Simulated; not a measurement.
# La3Be, a composed functional: a self-consistent calculation at fixed positions

Program: an electronic-structure code (development build), plane waves with its own PAW datasets. The cell is a known structure type with other elements put in, at an estimated volume. It was generated, and needn't be a real material.

## Input

Lengths are in Å, energies in eV and positions fractional. Keys for the starting density, mixing and convergence are left out.

```yaml
crystal:
  lattice:
    - [4.889146, 0.0, 0.0]
    - [0.0, 4.889146, 0.0]
    - [0.0, 0.0, 4.889146]
  atoms:
    - { symbol: La, position: [0.0, 0.5, 0.5] }
    - { symbol: La, position: [0.5, 0.0, 0.5] }
    - { symbol: La, position: [0.5, 0.5, 0.0] }
    - { symbol: Be, position: [0.0, 0.0, 0.0] }
kpoints:
  mp_grid: { grid: [2, 2, 2], shift: [0, 0, 0] }
magnetization:
  spin_polarized: false
scf:
  occupations: { method: methfessel_paxton, width: 0.2152 }
hamiltonian:
  pseudopotentials: { kind: paw }
  xc:
    exchange: pbe
    correlation: pbe
    exx: { coeff: 0.13, omega: 0.168 }
basis:
  ecutwfc: 420
```

## Result

The hybrid ran on the mesh above. Its free energy and density were then corrected to a 4×4×4 mesh, by adding the change that a PBE run showed between the two meshes.

- Free energy: -18848.9142 eV per cell, -4712.2285 eV per atom (its zero depends on the PAW datasets)
- Valence electrons: 35
- k-points at the start of the run: 4
- Spin: not polarised

Electrons near each atom are the smooth valence density's integral over a sphere (radii in Å: La 1.40, Be 1.31). The spheres may overlap, only waves up to 11 Å⁻¹ are summed, and the values aren't ionic charges.

| Atom | Electrons |
|---|---|
| La 1 | 8.32 |
| La 2 | 8.32 |
| La 3 | 8.32 |
| Be 4 | 1.38 |

Long-wave Fourier components of the smooth valence density, as its integral over the cell times exp(-iG·r), in electrons:

| h k l | d, Å | Re | Im |
|---|---|---|---|
| 0 0 1 | 4.889 | -5.89 | 0.00 |
| 0 1 0 | 4.889 | -5.89 | 0.00 |
| 1 0 0 | 4.889 | -5.89 | 0.00 |
| 0 1 1 | 3.457 | -4.10 | 0.00 |
| 0 1 -1 | 3.457 | -4.10 | 0.00 |
| 1 0 1 | 3.457 | -4.10 | 0.00 |
| 1 0 -1 | 3.457 | -4.10 | 0.00 |
| 1 1 0 | 3.457 | -4.10 | 0.00 |
| 1 -1 0 | 3.457 | -4.10 | 0.00 |
| 1 1 1 | 2.823 | 11.0 | 0.00 |
| 1 1 -1 | 2.823 | 11.0 | 0.00 |
| 1 -1 1 | 2.823 | 11.0 | 0.00 |
| 1 -1 -1 | 2.823 | 11.0 | 0.00 |
| 0 0 2 | 2.445 | 7.86 | 0.00 |

This state isn't known to be the ground state.
